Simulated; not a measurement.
# CsO3ClTb3InN, r2SCAN: a self-consistent calculation at fixed positions

Program: an electronic-structure code (development build), plane waves with its own PAW datasets. The cell is a stack of two films. It was generated, and needn't be a real material.

## Input

Lengths are in Å, energies in eV and positions fractional. Keys for the starting density, mixing and convergence are left out.

```yaml
crystal:
  lattice:
    - [4.670334, -0.057759, -0.012021]
    - [0.198776, -4.527368, 0.007013]
    - [-0.025705, -0.015787, 9.846525]
  atoms:
    - { symbol: Cs, position: [0.060067, 0.109136, 0.287049] }
    - { symbol: O, position: [0.156465, 0.630531, 0.092175] }
    - { symbol: O, position: [0.593097, 0.647772, 0.353287] }
    - { symbol: O, position: [0.555938, 0.257134, 0.099891] }
    - { symbol: Cl, position: [0.4974, 0.562694, 0.066452] }
    - { symbol: Tb, position: [0.072466, 0.240117, 0.831148] }
    - { symbol: Tb, position: [0.570396, 0.233705, 0.585081] }
    - { symbol: Tb, position: [0.579301, 0.722095, 0.836206] }
    - { symbol: In, position: [0.075134, 0.743463, 0.575371] }
    - { symbol: "N", position: [0.557422, 0.225779, 0.835647] }
kpoints:
  mp_grid: { grid: [4, 4, 2], shift: [0.0, 0.0, 0.5] }
magnetization:
  spin_polarized: false
scf:
  occupations: { method: fermi_dirac }
  lower_state_search: standard
hamiltonian:
  pseudopotentials: { kind: paw }
  xc: r2scan
basis:
  ecutwfc: 500
```

## Result

- Free energy: -44322.6004 eV per cell, -4432.2600 eV per atom (its zero depends on the PAW datasets)
- Energy extrapolated to zero smearing: -44322.4269 eV per cell
- Valence electrons: 109
- k-points at the start of the run: 16
- Spin: not polarised

Electrons near each atom are the smooth valence density's integral over a sphere (radii in Å: Cs 1.40, O 0.95, Cl 1.28, Tb 1.40, In 1.40, N 1.02). The spheres may overlap, only waves up to 11 Å⁻¹ are summed, and the values aren't ionic charges.

| Atom | Electrons |
|---|---|
| Cs 1 | 6.71 |
| O 2 | 5.69 |
| O 3 | 5.37 |
| O 4 | 5.98 |
| Cl 5 | 7.94 |
| Tb 6 | 16.94 |
| Tb 7 | 16.78 |
| Tb 8 | 17.16 |
| In 9 | 11.49 |
| N 10 | 4.95 |

Long-wave Fourier components of the smooth valence density, as its integral over the cell times exp(-iG·r), in electrons:

| h k l | d, Å | Re | Im |
|---|---|---|---|
| 0 0 1 | 9.846 | 4.24 | 28.0 |
| 0 0 2 | 4.923 | -3.64 | 2.63 |
| 1 0 0 | 4.663 | -14.9 | 2.28 |
| 0 1 0 | 4.524 | -7.48 | -7.63 |
| 1 0 -1 | 4.223 | 0.41 | -0.27 |
| 1 0 1 | 4.206 | -6.58 | -7.10 |
| 0 1 1 | 4.117 | -0.32 | 2.89 |
| 0 1 -1 | 4.106 | -14.3 | -1.84 |
| 1 0 -2 | 3.395 | -0.89 | -3.48 |
| 1 0 2 | 3.377 | -9.38 | 1.87 |
| 1 1 0 | 3.343 | 8.07 | -0.96 |
| 0 1 2 | 3.337 | -8.78 | 5.79 |
| 0 1 -2 | 3.326 | -0.56 | 0.96 |
| 0 0 3 | 3.282 | -23.6 | 9.29 |

This state isn't known to be the ground state.
